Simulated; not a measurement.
# F, PBE0: a self-consistent calculation at fixed positions

Program: an electronic-structure code (development build), plane waves with its own PAW datasets. The system is an isolated atom, molecule or cluster in a periodic box.

## Input

Lengths are in Å, energies in eV and positions fractional. Keys for the starting density, mixing and convergence are left out.

```yaml
crystal:
  lattice:
    - [8.956237, 0.0, 0.0]
    - [0.0, 8.956237, 0.0]
    - [0.0, 0.0, 8.956237]
  atoms:
    - { symbol: F, position: [0.5, 0.5, 0.5], spin: 1.0 }
kpoints:
  mp_grid: { grid: [1, 1, 1], shift: [0, 0, 0] }
magnetization:
  spin_polarized: true
scf:
  occupations: { method: fermi_dirac }
hamiltonian:
  pseudopotentials: { kind: paw }
  xc: pbe0
basis:
  ecutwfc: 420
```

## Result

- Free energy: -804.5811 eV per cell, -804.5811 eV per atom (its zero depends on the PAW datasets)
- Energy extrapolated to zero smearing: -804.5811 eV per cell
- Valence electrons: 7
- k-points at the start of the run: 1
- Spin: collinear
- Total spin moment of the cell: about 1.0 μB

Electrons near each atom are the smooth valence density's integral over a sphere (radii in Å: F 0.96). The spheres may overlap, only waves up to 11 Å⁻¹ are summed, and the values aren't ionic charges. The spin moments are the program's own, from other spheres that don't overlap.

| Atom | Electrons | Spin moment, μB |
|---|---|---|
| F 1 | 6.26 | 1.00 |

Long-wave Fourier components of the smooth valence density, as its integral over the cell times exp(-iG·r), in electrons:

| h k l | d, Å | Re | Im |
|---|---|---|---|
| 0 0 1 | 8.956 | -6.77 | 0.00 |
| 0 1 0 | 8.956 | -6.76 | 0.00 |
| 1 0 0 | 8.956 | -6.77 | 0.00 |
| 0 1 1 | 6.333 | 6.52 | 0.00 |
| 0 1 -1 | 6.333 | 6.55 | 0.00 |
| 1 0 1 | 6.333 | 6.51 | 0.00 |
| 1 0 -1 | 6.333 | 6.59 | 0.00 |
| 1 1 0 | 6.333 | 6.56 | 0.00 |
| 1 -1 0 | 6.333 | 6.52 | 0.00 |
| 1 1 1 | 5.171 | -6.30 | 0.00 |
| 1 1 -1 | 5.171 | -6.40 | 0.00 |
| 1 -1 1 | 5.171 | -6.29 | 0.00 |
| 1 -1 -1 | 5.171 | -6.33 | 0.00 |
| 0 0 2 | 4.478 | 6.14 | 0.00 |

This state isn't known to be the ground state.
